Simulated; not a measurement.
# Fe4C4O12, PBE +U: a self-consistent calculation at fixed positions

Program: an electronic-structure code (development build), plane waves with its own PAW datasets. The cell matches entry 9016640 of the Crystallography Open Database, at 0.970 times its volume per atom.

## Input

Lengths are in Å, energies in eV and positions fractional. Keys for the starting density, mixing and convergence are left out.

```yaml
crystal:
  lattice:
    - [4.62812886, 2.67204169, 10.10216804]
    - [-2.31406443, 1.33602084, 5.05108402]
    - [0.0, -2.67205158, 5.05108402]
  atoms:
    - { symbol: Fe, position: [0.0, 0.0, 0.0], spin: 4.0 }
    - { symbol: Fe, position: [0.5, 0.0, 0.0], spin: 4.0 }
    - { symbol: Fe, position: [0.25, 0.5, 0.5], spin: -4.0 }
    - { symbol: Fe, position: [0.75, 0.5, 0.5], spin: -4.0 }
    - { symbol: C, position: [0.125, 0.25, 0.25] }
    - { symbol: C, position: [0.625, 0.25, 0.25] }
    - { symbol: C, position: [0.375, 0.75, 0.75] }
    - { symbol: C, position: [0.875, 0.75, 0.75] }
    - { symbol: O, position: [0.26205, 0.9759, 0.25] }
    - { symbol: O, position: [0.76205, 0.9759, 0.25] }
    - { symbol: O, position: [0.125, 0.5241, 0.9759] }
    - { symbol: O, position: [0.625, 0.5241, 0.9759] }
    - { symbol: O, position: [0.48795, 0.25, 0.5241] }
    - { symbol: O, position: [0.98795, 0.25, 0.5241] }
    - { symbol: O, position: [0.23795, 0.0241, 0.75] }
    - { symbol: O, position: [0.73795, 0.0241, 0.75] }
    - { symbol: O, position: [0.375, 0.4759, 0.0241] }
    - { symbol: O, position: [0.875, 0.4759, 0.0241] }
    - { symbol: O, position: [0.01205, 0.75, 0.4759] }
    - { symbol: O, position: [0.51205, 0.75, 0.4759] }
kpoints:
  mp_grid: { grid: [3, 5, 5], shift: [0.5, 0.0, 0.0] }
magnetization:
  spin_polarized: true
scf:
  occupations: { method: fermi_dirac, width: 0.0414 }
hamiltonian:
  pseudopotentials: { kind: paw }
  xc: pbe
  hubbard:
    projectors: all-electron-ortho-atomic
    sites: [{ species: Fe, l: d, u_eff: 5.96 }]
basis:
  ecutwfc: 420
```

## Result

- Free energy: -25724.6512 eV per cell, -1286.2326 eV per atom (its zero depends on the PAW datasets)
- Energy extrapolated to zero smearing: -25724.6512 eV per cell
- Valence electrons: 152
- k-points at the start of the run: 38
- Spin: collinear
- Total spin moment of the cell: about 0.0 μB

Electrons near each atom are the smooth valence density's integral over a sphere (radii in Å: Fe 1.40, C 1.06, O 0.95). The spheres may overlap, only waves up to 11 Å⁻¹ are summed, and the values aren't ionic charges. The spin moments are the program's own, from other spheres that don't overlap.

| Atom | Electrons | Spin moment, μB |
|---|---|---|
| Fe 1 | 15.36 | 3.48 |
| Fe 2 | 15.36 | 3.48 |
| Fe 3 | 15.36 | -3.48 |
| Fe 4 | 15.36 | -3.48 |
| C 5 | 6.18 | 0.00 |
| C 6 | 6.18 | 0.00 |
| C 7 | 6.18 | 0.00 |
| C 8 | 6.18 | 0.00 |
| O 9 | 6.04 | 0.00 |
| O 10 | 6.04 | 0.00 |
| O 11 | 6.04 | 0.00 |
| O 12 | 6.04 | 0.00 |
| O 13 | 6.04 | 0.00 |
| O 14 | 6.04 | 0.00 |
| O 15 | 6.04 | 0.00 |
| O 16 | 6.04 | 0.00 |
| O 17 | 6.04 | 0.00 |
| O 18 | 6.04 | 0.00 |
| O 19 | 6.04 | 0.00 |
| O 20 | 6.04 | 0.00 |

Long-wave Fourier components of the smooth valence density, as its integral over the cell times exp(-iG·r), in electrons:

| h k l | d, Å | Re | Im |
|---|---|---|---|
| 0 1 0 | 3.875 | 0.06 | 0.00 |
| 0 0 1 | 3.875 | -0.06 | 0.00 |
| 0 1 1 | 3.543 | 25.8 | 0.00 |
| 2 0 1 | 3.543 | 25.9 | 0.00 |
| 2 1 0 | 3.543 | 25.9 | 0.00 |
| 2 1 2 | 2.753 | 62.1 | 0.00 |
| 4 1 1 | 2.753 | 62.1 | 0.00 |
| 2 2 1 | 2.753 | 62.1 | 0.00 |
| 4 2 2 | 2.526 | -13.0 | 0.00 |
| 4 1 2 | 2.417 | -0.36 | 0.00 |
| 4 2 1 | 2.417 | 0.36 | 0.00 |
| 2 -1 0 | 2.314 | 25.4 | 0.00 |
| 2 0 -1 | 2.314 | 25.4 | 0.00 |
| 0 1 -1 | 2.314 | 25.6 | 0.00 |

This state isn't known to be the ground state.
